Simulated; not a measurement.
# Ba2Ag2Bi2, PBE: a self-consistent calculation at fixed positions

Program: an electronic-structure code (development build), plane waves with its own PAW datasets. The cell is a slab in vacuum. It was generated, and needn't be a real material.

## Input

Lengths are in Å, energies in eV and positions fractional. Keys for the starting density, mixing and convergence are left out.

```yaml
crystal:
  lattice:
    - [4.969457, 0.0, 0.0]
    - [0.006107, -9.173061, 0.0]
    - [0.0, 0.0, 11.342625]
  atoms:
    - { symbol: Ba, position: [0.622588, 0.012561, 0.298701] }
    - { symbol: Ba, position: [0.567356, 0.479522, 0.315133] }
    - { symbol: Ag, position: [0.077679, 0.196267, 0.203488] }
    - { symbol: Ag, position: [0.546186, 0.728601, 0.079797] }
    - { symbol: Bi, position: [0.011605, 0.749355, 0.188911] }
    - { symbol: Bi, position: [0.581346, 0.250037, 0.071529] }
kpoints:
  mp_grid: { grid: [4, 2, 1], shift: [0.5, 0.0, 0.0] }
magnetization:
  spin_polarized: false
scf:
  occupations: { method: fermi_dirac }
  lower_state_search: "off"
hamiltonian:
  pseudopotentials: { kind: paw }
  xc: pbe
basis:
  ecutwfc: 420
```

## Result

- Free energy: -51872.7185 eV per cell, -8645.4531 eV per atom (its zero depends on the PAW datasets)
- Energy extrapolated to zero smearing: -51872.6511 eV per cell
- Valence electrons: 88
- k-points at the start of the run: 4
- Spin: not polarised

Electrons near each atom are the smooth valence density's integral over a sphere (radii in Å: Ba 1.40, Ag 1.40, Bi 1.40). The spheres may overlap, only waves up to 11 Å⁻¹ are summed, and the values aren't ionic charges.

| Atom | Electrons |
|---|---|
| Ba 1 | 7.39 |
| Ba 2 | 7.33 |
| Ag 3 | 18.02 |
| Ag 4 | 17.99 |
| Bi 5 | 12.92 |
| Bi 6 | 12.82 |

Long-wave Fourier components of the smooth valence density, as its integral over the cell times exp(-iG·r), in electrons:

| h k l | d, Å | Re | Im |
|---|---|---|---|
| 0 0 1 | 11.343 | 33.7 | -63.0 |
| 0 1 0 | 9.173 | 3.60 | -0.89 |
| 0 1 1 | 7.133 | -2.17 | -0.72 |
| 0 1 -1 | 7.133 | 2.79 | 8.73 |
| 0 0 2 | 5.671 | -17.2 | -32.5 |
| 1 0 0 | 4.970 | -9.78 | 8.84 |
| 0 1 2 | 4.824 | -1.57 | 4.87 |
| 0 1 -2 | 4.824 | -11.3 | 8.82 |
| 0 2 0 | 4.587 | -38.3 | -13.6 |
| 1 0 1 | 4.552 | -7.59 | 1.07 |
| 1 0 -1 | 4.552 | -13.3 | 7.54 |
| 1 1 0 | 4.371 | 2.96 | -7.55 |
| 1 -1 0 | 4.368 | 12.1 | 4.82 |
| 0 2 1 | 4.252 | -44.2 | 16.5 |

This state isn't known to be the ground state.
